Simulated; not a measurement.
# F6Cr2Rb2, a composed functional: a self-consistent calculation at fixed positions

Program: an electronic-structure code (development build), plane waves with its own PAW datasets. The cell is a known structure type with other elements put in, then strained and with its atoms displaced. It was generated, and needn't be a real material.

## Input

Lengths are in Å, energies in eV and positions fractional. Keys for the starting density, mixing and convergence are left out.

```yaml
crystal:
  lattice:
    - [-3.174812, 3.232874, 4.302241]
    - [3.176923, -3.075479, 4.185084]
    - [3.232913, 3.133581, -4.183491]
  atoms:
    - { symbol: F, position: [0.744124, 0.246156, 0.495837] }
    - { symbol: F, position: [0.249558, 0.747144, 0.497161] }
    - { symbol: Cr, position: [0.503243, 0.004614, 0.504084] }
    - { symbol: Cr, position: [0.996946, 0.496622, 0.495507] }
    - { symbol: Rb, position: [0.253494, 0.240498, 0.993125] }
    - { symbol: Rb, position: [0.750473, 0.750871, 0.999929] }
    - { symbol: F, position: [0.737085, 0.228807, 0.96196] }
    - { symbol: F, position: [0.23534, 0.273153, 0.506136] }
    - { symbol: F, position: [0.266614, 0.778215, 0.037537] }
    - { symbol: F, position: [0.773103, 0.740001, 0.508467] }
kpoints:
  mp_grid: { grid: [4, 4, 4], shift: [0.5, 0.5, 0.0] }
magnetization:
  spin_polarized: false
scf:
  occupations: { method: fermi_dirac, width: 0.0132 }
  lower_state_search: "off"
hamiltonian:
  pseudopotentials: { kind: paw }
  xc: { exchange: r2scan, correlation: pbe }
basis:
  ecutwfc: 500
```

## Result

- Free energy: -18182.5175 eV per cell, -1818.2518 eV per atom (its zero depends on the PAW datasets)
- Energy extrapolated to zero smearing: -18182.5175 eV per cell
- Valence electrons: 88
- k-points at the start of the run: 32
- Spin: not polarised

Electrons near each atom are the smooth valence density's integral over a sphere (radii in Å: F 0.96, Cr 1.40, Rb 1.40). The spheres may overlap, only waves up to 11 Å⁻¹ are summed, and the values aren't ionic charges.

| Atom | Electrons |
|---|---|
| F 1 | 6.74 |
| F 2 | 6.73 |
| Cr 3 | 12.92 |
| Cr 4 | 12.91 |
| Rb 5 | 7.46 |
| Rb 6 | 7.46 |
| F 7 | 6.73 |
| F 8 | 6.73 |
| F 9 | 6.72 |
| F 10 | 6.72 |

Long-wave Fourier components of the smooth valence density, as its integral over the cell times exp(-iG·r), in electrons:

| h k l | d, Å | Re | Im |
|---|---|---|---|
| 1 0 0 | 5.183 | -0.02 | 0.42 |
| 1 0 -1 | 5.114 | 0.20 | 0.12 |
| 0 1 0 | 5.114 | 1.16 | -0.55 |
| 0 1 -1 | 5.001 | 0.57 | -0.01 |
| 0 0 1 | 4.557 | -23.5 | 0.56 |
| 1 -1 0 | 4.475 | -23.4 | -0.49 |
| 1 1 -1 | 4.242 | 23.0 | -1.01 |
| 1 -1 -1 | 3.204 | 17.6 | -1.56 |
| 1 -1 1 | 3.181 | 17.2 | 0.38 |
| 1 1 0 | 3.147 | -17.0 | 0.82 |
| 2 0 -1 | 3.119 | -16.7 | 0.86 |
| 1 1 -2 | 3.064 | -16.5 | -0.32 |
| 0 2 -1 | 3.039 | -16.4 | 0.23 |
| 1 0 1 | 2.747 | -4.43 | -0.69 |

This state isn't known to be the ground state.
